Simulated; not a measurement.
# Rb2Li2Pt2O8, a composed functional: a self-consistent calculation at fixed positions

Program: an electronic-structure code (development build), plane waves with its own PAW datasets. The cell is a known structure type with other elements put in, at an estimated volume. It was generated, and needn't be a real material.

## Input

Lengths are in Å, energies in eV and positions fractional. Keys for the starting density, mixing and convergence are left out.

```yaml
crystal:
  lattice:
    - [5.514481, 0.0, 0.0]
    - [-2.757241, 4.775685, 0.0]
    - [0.0, 0.0, 9.36587]
  atoms:
    - { symbol: Rb, position: [0.0, 0.0, 0.0] }
    - { symbol: Rb, position: [0.0, 0.0, 0.5] }
    - { symbol: Li, position: [0.3333, 0.6667, 0.182] }
    - { symbol: Li, position: [0.6667, 0.3333, 0.682] }
    - { symbol: Pt, position: [0.3333, 0.6667, 0.7951] }
    - { symbol: Pt, position: [0.6667, 0.3333, 0.2951] }
    - { symbol: O, position: [0.3333, 0.6667, 0.9731] }
    - { symbol: O, position: [0.6667, 0.3333, 0.4731] }
    - { symbol: O, position: [0.3864, 0.349, 0.2387] }
    - { symbol: O, position: [0.651, 0.0374, 0.2387] }
    - { symbol: O, position: [0.9626, 0.6136, 0.2387] }
    - { symbol: O, position: [0.349, 0.3864, 0.7387] }
    - { symbol: O, position: [0.0374, 0.651, 0.7387] }
    - { symbol: O, position: [0.6136, 0.9626, 0.7387] }
kpoints:
  mp_grid: { grid: [4, 4, 2], shift: [0.0, 0.0, 0.0] }
magnetization:
  spin_polarized: false
scf:
  occupations: { method: fermi_dirac }
  lower_state_search: "off"
hamiltonian:
  pseudopotentials: { kind: paw }
  xc: { exchange: pbe, correlation: lyp }
basis:
  ecutwfc: 420
```

## Result

- Free energy: -36492.5729 eV per cell, -2606.6123 eV per atom (its zero depends on the PAW datasets)
- Energy extrapolated to zero smearing: -36492.5714 eV per cell
- Valence electrons: 108
- k-points at the start of the run: 14
- Spin: not polarised

Electrons near each atom are the smooth valence density's integral over a sphere (radii in Å: Rb 1.40, Li 1.40, Pt 1.40, O 0.95). The spheres may overlap, only waves up to 11 Å⁻¹ are summed, and the values aren't ionic charges.

| Atom | Electrons |
|---|---|
| Rb 1 | 7.44 |
| Rb 2 | 7.44 |
| Li 3 | 3.41 |
| Li 4 | 3.41 |
| Pt 5 | 19.69 |
| Pt 6 | 19.69 |
| O 7 | 5.89 |
| O 8 | 5.89 |
| O 9 | 5.87 |
| O 10 | 5.87 |
| O 11 | 5.87 |
| O 12 | 5.87 |
| O 13 | 5.87 |
| O 14 | 5.87 |

Long-wave Fourier components of the smooth valence density, as its integral over the cell times exp(-iG·r), in electrons:

| h k l | d, Å | Re | Im |
|---|---|---|---|
| 1 0 0 | 4.776 | -13.1 | 0.00 |
| 0 1 0 | 4.776 | -13.1 | 0.00 |
| 1 -1 0 | 4.776 | -13.1 | 0.00 |
| 0 0 2 | 4.683 | -36.0 | 10.4 |
| 1 0 1 | 4.255 | 24.3 | -16.8 |
| 1 0 -1 | 4.255 | -24.3 | -16.8 |
| 0 1 1 | 4.255 | -24.3 | 16.8 |
| 0 1 -1 | 4.255 | 24.3 | 16.8 |
| 1 -1 1 | 4.255 | -24.3 | 16.8 |
| 1 -1 -1 | 4.255 | 24.3 | 16.8 |
| 0 1 2 | 3.344 | 19.3 | -5.74 |
| 0 1 -2 | 3.344 | 19.3 | 5.74 |
| 1 0 2 | 3.344 | 19.3 | -5.74 |
| 1 0 -2 | 3.344 | 19.3 | 5.74 |

This state isn't known to be the ground state.
